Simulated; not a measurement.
# AgSbLi2, r2SCAN with spin-orbit coupling: a self-consistent calculation at fixed positions

Program: an electronic-structure code (development build), plane waves with its own PAW datasets. The cell is strained, with displaced atoms. It was generated, and needn't be a real material.

## Input

Lengths are in Å, energies in eV and positions fractional. Keys for the starting density, mixing and convergence are left out.

```yaml
crystal:
  lattice:
    - [-0.019294, 3.306606, 3.281507]
    - [3.216709, -0.018701, 3.280914]
    - [3.158248, 3.247552, 0.03976]
  atoms:
    - { symbol: Ag, position: [0.743439, 0.761154, 0.750839] }
    - { symbol: Sb, position: [0.991986, 0.012808, 0.990813] }
    - { symbol: Li, position: [0.251058, 0.269744, 0.261855] }
    - { symbol: Li, position: [0.512627, 0.503423, 0.512225] }
kpoints:
  mp_grid: { grid: [5, 5, 5], shift: [0.0, 0.5, 0.5] }
magnetization:
  noncollinear: true
  spin_orbit: true
scf:
  occupations: { method: fermi_dirac }
hamiltonian:
  pseudopotentials: { kind: paw_fr }
  xc: r2scan
basis:
  ecutwfc: 500
```

## Result

- Free energy: -14496.8183 eV per cell, -3624.2046 eV per atom (its zero depends on the PAW datasets)
- Energy extrapolated to zero smearing: -14496.8180 eV per cell
- Valence electrons: 40
- k-points at the start of the run: 63
- Spin: spinor wavefunctions, with every site's spin moment under 0.01 μB

Electrons near each atom are the smooth valence density's integral over a sphere (radii in Å: Ag 1.40, Sb 1.40, Li 1.40). The spheres may overlap, only waves up to 11 Å⁻¹ are summed, and the values aren't ionic charges.

| Atom | Electrons |
|---|---|
| Ag 1 | 18.18 |
| Sb 2 | 13.28 |
| Li 3 | 2.74 |
| Li 4 | 2.63 |

Long-wave Fourier components of the smooth valence density, as the integral over the cell of the density times exp(-iG·r), in electrons:

| h k l | d, Å | Re | Im |
|---|---|---|---|
| 0 1 0 | 3.780 | 9.24 | 11.6 |
| 1 0 0 | 3.780 | 7.89 | 13.2 |
| 1 1 1 | 3.750 | 8.44 | -11.8 |
| 0 0 1 | 3.689 | 8.27 | 13.1 |
| 1 0 1 | 3.285 | -3.93 | 0.41 |
| 1 1 0 | 3.261 | -3.85 | 0.15 |
| 0 1 1 | 3.196 | -3.79 | 0.98 |
| 2 1 1 | 2.329 | 20.0 | -0.15 |
| 1 -1 0 | 2.319 | 19.9 | 2.10 |
| 0 1 -1 | 2.300 | 19.8 | -1.56 |
| 1 2 1 | 2.297 | 19.7 | -2.22 |
| 1 0 -1 | 2.269 | 19.6 | 0.51 |
| 1 1 2 | 2.264 | 19.4 | -0.66 |
| 2 0 1 | 1.993 | 5.03 | -5.52 |

This state isn't known to be the ground state.
